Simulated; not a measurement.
# SEr, a composed functional: a self-consistent calculation at fixed positions

Program: an electronic-structure code (development build), plane waves with its own PAW datasets. The cell is a known structure type with other elements put in, at an estimated volume. It was generated, and needn't be a real material.

## Input

Lengths are in Å, energies in eV and positions fractional. Keys for the starting density, mixing and convergence are left out.

```yaml
crystal:
  lattice:
    - [0.0, 2.694869, 2.694869]
    - [2.694869, 0.0, 2.694869]
    - [2.694869, 2.694869, 0.0]
  atoms:
    - { symbol: S, position: [0.5, 0.5, 0.5] }
    - { symbol: Er, position: [0.0, 0.0, 0.0] }
kpoints:
  mp_grid: { grid: [4, 4, 4], shift: [0, 0, 0] }
magnetization:
  spin_polarized: false
scf:
  occupations: { method: fermi_dirac, width: 0.062 }
hamiltonian:
  pseudopotentials: { kind: paw }
  xc:
    exchange: pbe
    correlation: pbe
    exx: { coeff: 0.376, omega: 0.329 }
basis:
  ecutwfc: 420
```

## Result

The hybrid ran on the mesh above. Its free energy and density were then corrected to a 6×6×6 mesh, by adding the change that a PBE run showed between the two meshes.

- Free energy: -12990.9651 eV per cell, -6495.4825 eV per atom (its zero depends on the PAW datasets)
- Valence electrons: 28
- Spin: not polarised

Electrons near each atom are the smooth valence density's integral over a sphere (radii in Å: S 1.32, Er 1.40). The spheres may overlap, only waves up to 11 Å⁻¹ are summed, and the values aren't ionic charges.

| Atom | Electrons |
|---|---|
| S 1 | 5.63 |
| Er 2 | 20.27 |

Long-wave Fourier components of the smooth valence density, as its integral over the cell times exp(-iG·r), in electrons:

| h k l | d, Å | Re | Im |
|---|---|---|---|
| 0 1 0 | 3.112 | 12.2 | 0.00 |
| 1 0 0 | 3.112 | 12.2 | 0.00 |
| 1 1 1 | 3.112 | 12.2 | 0.00 |
| 0 0 1 | 3.112 | 12.2 | 0.00 |
| 0 1 1 | 2.695 | 15.9 | 0.00 |
| 1 0 1 | 2.695 | 15.9 | 0.00 |
| 1 1 0 | 2.695 | 15.9 | 0.00 |
| 0 1 -1 | 1.906 | 10.4 | 0.00 |
| 1 0 -1 | 1.906 | 10.4 | 0.00 |
| 1 1 2 | 1.906 | 10.4 | 0.00 |
| 1 2 1 | 1.906 | 10.4 | 0.00 |
| 1 -1 0 | 1.906 | 10.4 | 0.00 |
| 2 1 1 | 1.906 | 10.4 | 0.00 |
| 1 2 2 | 1.625 | 7.67 | 0.00 |

A later search on this cell and these settings reached a lower state, so the state above isn't the ground state.
